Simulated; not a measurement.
# BaAlGeH, PBE: a self-consistent calculation at fixed positions

Program: an electronic-structure code (development build), plane waves with its own PAW datasets. The cell is a slab in vacuum. It was generated, and needn't be a real material.

## Input

Lengths are in Å, energies in eV and positions fractional. Keys for the starting density, mixing and convergence are left out.

```yaml
crystal:
  lattice:
    - [4.531002, 0.0, 0.0]
    - [-0.010968, 5.309341, 0.0]
    - [0.0, 0.0, 12.711435]
  atoms:
    - { symbol: Ba, position: [0.443064, 0.975477, 0.253242] }
    - { symbol: Al, position: [0.922274, 0.496214, 0.141544] }
    - { symbol: Ge, position: [0.458519, 0.583904, 0.03391] }
    - { symbol: H, position: [0.887874, 0.132303, 0.142747] }
kpoints:
  mp_grid: { grid: [4, 4, 1], shift: [0.5, 0.0, 0.0] }
magnetization:
  spin_polarized: false
scf:
  occupations: { method: fermi_dirac }
  lower_state_search: "off"
hamiltonian:
  pseudopotentials: { kind: paw }
  xc: pbe
basis:
  ecutwfc: 420
```

## Result

- Free energy: -10796.4038 eV per cell, -2699.1009 eV per atom (its zero depends on the PAW datasets)
- Energy extrapolated to zero smearing: -10796.3193 eV per cell
- Valence electrons: 28
- k-points at the start of the run: 8
- Spin: not polarised

Electrons near each atom are the smooth valence density's integral over a sphere (radii in Å: Ba 1.40, Al 1.40, Ge 1.40, H 0.66). The spheres may overlap, only waves up to 11 Å⁻¹ are summed, and the values aren't ionic charges.

| Atom | Electrons |
|---|---|
| Ba 1 | 7.32 |
| Al 2 | 1.87 |
| Ge 3 | 12.60 |
| H 4 | 0.60 |

Long-wave Fourier components of the smooth valence density, as the integral over the cell of the density times exp(-iG·r), in electrons:

| h k l | d, Å | Re | Im |
|---|---|---|---|
| 0 0 1 | 12.711 | 15.7 | -15.0 |
| 0 0 2 | 6.356 | 3.33 | -8.07 |
| 0 1 0 | 5.309 | -5.22 | 6.44 |
| 0 1 1 | 4.899 | -9.00 | 2.32 |
| 0 1 -1 | 4.899 | -12.4 | 8.52 |
| 1 0 0 | 4.531 | -14.6 | -3.73 |
| 1 0 1 | 4.268 | -11.1 | 3.95 |
| 1 0 -1 | 4.268 | -7.92 | -8.13 |
| 0 0 3 | 4.237 | 7.39 | -2.06 |
| 0 1 2 | 4.075 | -12.1 | 9.22 |
| 0 1 -2 | 4.075 | -15.5 | -0.35 |
| 1 0 2 | 3.689 | -5.43 | 1.69 |
| 1 0 -2 | 3.689 | -5.20 | -3.86 |
| 1 -1 0 | 3.450 | 2.48 | 6.91 |

This state isn't known to be the ground state.
